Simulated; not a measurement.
# Mn2Sr2Pb4, a composed functional: a self-consistent calculation at fixed positions

Program: an electronic-structure code (development build), plane waves with its own PAW datasets. The cell is a known structure type with other elements put in, at an estimated volume. It was generated, and needn't be a real material.

## Input

Lengths are in Å, energies in eV and positions fractional. Keys for the starting density, mixing and convergence are left out.

```yaml
crystal:
  lattice:
    - [0.0, 4.502783, 0.0]
    - [4.502783, 0.0, 0.0]
    - [2.251391, 2.251391, -11.370018]
  atoms:
    - { symbol: Mn, position: [0.75, 0.25, 0.5] }
    - { symbol: Mn, position: [0.25, 0.75, 0.5] }
    - { symbol: Sr, position: [0.1143, 0.1143, 0.7714] }
    - { symbol: Sr, position: [0.8857, 0.8857, 0.2286] }
    - { symbol: Pb, position: [0.3265, 0.3265, 0.347] }
    - { symbol: Pb, position: [0.6735, 0.6735, 0.653] }
    - { symbol: Pb, position: [0.5, 0.0, 0.0] }
    - { symbol: Pb, position: [0.0, 0.5, 0.0] }
kpoints:
  mp_grid: { grid: [3, 3, 1], shift: [0, 0, 0] }
magnetization:
  spin_polarized: false
scf:
  occupations: { method: fermi_dirac }
hamiltonian:
  pseudopotentials: { kind: paw }
  xc: { preset: r2scan0, exx: 0.076 }
basis:
  ecutwfc: 500
```

## Result

The hybrid ran on the mesh above. Its free energy and density were then corrected to a 4×4×2 mesh, by adding the change that an r2SCAN run showed between the two meshes.

- Free energy: -62592.8434 eV per cell, -7824.1054 eV per atom (its zero depends on the PAW datasets)
- Valence electrons: 106
- k-points at the start of the run: 4
- Spin: not polarised

Electrons near each atom are the smooth valence density's integral over a sphere (radii in Å: Mn 1.40, Sr 1.40, Pb 1.40). The spheres may overlap, only waves up to 11 Å⁻¹ are summed, and the values aren't ionic charges.

| Atom | Electrons |
|---|---|
| Mn 1 | 14.06 |
| Mn 2 | 14.06 |
| Sr 3 | 8.02 |
| Sr 4 | 8.02 |
| Pb 5 | 12.16 |
| Pb 6 | 12.16 |
| Pb 7 | 12.09 |
| Pb 8 | 12.09 |

Long-wave Fourier components of the smooth valence density, as its integral over the cell times exp(-iG·r), in electrons:

| h k l | d, Å | Re | Im |
|---|---|---|---|
| 0 0 1 | 11.370 | -15.3 | 0.00 |
| 0 0 2 | 5.685 | 27.1 | 0.00 |
| 0 1 1 | 4.417 | 0.39 | 0.00 |
| 1 0 1 | 4.417 | 0.39 | 0.00 |
| 0 1 0 | 4.417 | 0.38 | 0.00 |
| 1 0 0 | 4.417 | 0.38 | 0.00 |
| 0 1 2 | 3.871 | 12.2 | 0.00 |
| 0 1 -1 | 3.871 | 12.2 | 0.00 |
| 1 0 -1 | 3.871 | 12.2 | 0.00 |
| 1 0 2 | 3.871 | 12.2 | 0.00 |
| 0 0 3 | 3.790 | 8.20 | 0.00 |
| 1 0 -2 | 3.200 | -19.6 | 0.00 |
| 0 1 3 | 3.200 | -19.5 | 0.00 |
| 0 1 -2 | 3.200 | -19.6 | 0.00 |

This state isn't known to be the ground state.
